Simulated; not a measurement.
# TeY, PBEsol: a self-consistent calculation at fixed positions

Program: an electronic-structure code (development build), plane waves with its own PAW datasets. The cell is a known structure type with other elements put in, then strained and with its atoms displaced. It was generated, and needn't be a real material.

## Input

Lengths are in Å, energies in eV and positions fractional. Keys for the starting density, mixing and convergence are left out.

```yaml
crystal:
  lattice:
    - [0.050383, 3.368118, 3.192475]
    - [3.144009, 0.179592, 3.063266]
    - [3.277881, 3.372781, 0.04572]
  atoms:
    - { symbol: Te, position: [0.520773, 0.506592, 0.475701] }
    - { symbol: "Y", position: [0.97428, 0.047026, 0.993201] }
kpoints:
  mp_grid: { grid: [5, 5, 5], shift: [0.5, 0.5, 0.5] }
magnetization:
  spin_polarized: false
scf:
  occupations: { method: fermi_dirac }
  lower_state_search: "off"
hamiltonian:
  pseudopotentials: { kind: paw }
  xc: pbesol
basis:
  ecutwfc: 420
```

## Result

- Free energy: -10699.0445 eV per cell, -5349.5223 eV per atom (its zero depends on the PAW datasets)
- Energy extrapolated to zero smearing: -10699.0196 eV per cell
- Valence electrons: 27
- k-points at the start of the run: 63
- Spin: not polarised

Electrons near each atom are the smooth valence density's integral over a sphere (radii in Å: Te 1.40, Y 1.40). The spheres may overlap, only waves up to 11 Å⁻¹ are summed, and the values aren't ionic charges.

| Atom | Electrons |
|---|---|
| Te 1 | 14.21 |
| Y 2 | 8.80 |

Long-wave Fourier components of the smooth valence density, as its integral over the cell times exp(-iG·r), in electrons:

| h k l | d, Å | Re | Im |
|---|---|---|---|
| 1 1 1 | 3.780 | -4.70 | -0.39 |
| 0 0 1 | 3.712 | -4.54 | -1.43 |
| 1 0 0 | 3.711 | -4.64 | 2.51 |
| 0 1 0 | 3.512 | -4.82 | -1.36 |
| 1 0 1 | 3.273 | 15.7 | 1.39 |
| 0 1 1 | 3.181 | 15.1 | -0.31 |
| 1 1 0 | 3.101 | 14.8 | -2.36 |
| 1 1 2 | 2.350 | 11.0 | 0.79 |
| 2 1 1 | 2.317 | 10.8 | -0.81 |
| 1 0 -1 | 2.253 | 10.2 | -1.53 |
| 1 -1 0 | 2.217 | 9.92 | 0.92 |
| 0 1 -1 | 2.191 | 9.78 | -2.42 |
| 1 2 1 | 2.189 | 9.80 | -1.67 |
| 2 1 2 | 2.018 | -3.09 | 0.28 |

This state isn't known to be the ground state.
